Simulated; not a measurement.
# Ta5As4, r2SCAN: a self-consistent calculation at fixed positions

Program: an electronic-structure code (development build), plane waves with its own PAW datasets. The cell is strained, with displaced atoms. It was generated, and needn't be a real material.

## Input

Lengths are in Å, energies in eV and positions fractional. Keys for the starting density, mixing and convergence are left out.

```yaml
crystal:
  lattice:
    - [-0.005908, 0.008368, 3.465363]
    - [4.905919, -4.992368, 1.712289]
    - [4.92848, 5.00902, -1.729168]
  atoms:
    - { symbol: Ta, position: [0.999346, 0.03808, 0.990544] }
    - { symbol: As, position: [0.273674, 0.774565, 0.330259] }
    - { symbol: As, position: [0.020997, 0.689964, 0.77185] }
    - { symbol: As, position: [0.695538, 0.256959, 0.674435] }
    - { symbol: As, position: [0.992518, 0.298714, 0.242293] }
    - { symbol: Ta, position: [0.337514, 0.918794, 0.665141] }
    - { symbol: Ta, position: [0.31107, 0.351316, 0.97117] }
    - { symbol: Ta, position: [0.648972, 0.078753, 0.345808] }
    - { symbol: Ta, position: [0.737187, 0.666985, 0.025591] }
kpoints:
  mp_grid: { grid: [6, 3, 3], shift: [0.5, 0.0, 0.0] }
magnetization:
  spin_polarized: false
scf:
  occupations: { method: fermi_dirac }
  lower_state_search: "off"
hamiltonian:
  pseudopotentials: { kind: paw }
  xc: r2scan
basis:
  ecutwfc: 500
```

## Result

- Free energy: -69182.1425 eV per cell, -7686.9047 eV per atom (its zero depends on the PAW datasets)
- Energy extrapolated to zero smearing: -69182.0751 eV per cell
- Valence electrons: 125
- k-points at the start of the run: 27
- Spin: not polarised

Electrons near each atom are the smooth valence density's integral over a sphere (radii in Å: Ta 1.40, As 1.40). The spheres may overlap, only waves up to 11 Å⁻¹ are summed, and the values aren't ionic charges.

| Atom | Electrons |
|---|---|
| Ta 1 | 11.36 |
| As 2 | 14.25 |
| As 3 | 14.74 |
| As 4 | 14.21 |
| As 5 | 14.71 |
| Ta 6 | 11.35 |
| Ta 7 | 11.39 |
| Ta 8 | 11.39 |
| Ta 9 | 11.37 |

Long-wave Fourier components of the smooth valence density, as its integral over the cell times exp(-iG·r), in electrons:

| h k l | d, Å | Re | Im |
|---|---|---|---|
| 0 0 1 | 7.027 | 11.0 | 1.39 |
| 0 1 0 | 7.003 | 10.7 | -2.31 |
| 0 1 -1 | 5.005 | -5.20 | 1.69 |
| 0 1 1 | 4.917 | -18.4 | -3.19 |
| 0 0 2 | 3.514 | -18.0 | 4.04 |
| 0 2 0 | 3.502 | -29.5 | 0.34 |
| 1 0 0 | 3.280 | 12.0 | -1.23 |
| 1 0 -1 | 3.272 | 16.4 | 2.35 |
| 1 1 -1 | 3.270 | 3.53 | -0.62 |
| 1 1 0 | 3.265 | 10.9 | 0.35 |
| 0 1 -2 | 3.163 | 11.3 | -2.31 |
| 0 2 -1 | 3.156 | 1.67 | -6.00 |
| 0 1 2 | 3.118 | -9.99 | 1.31 |
| 0 2 1 | 3.112 | 7.91 | -4.00 |

This state isn't known to be the ground state.
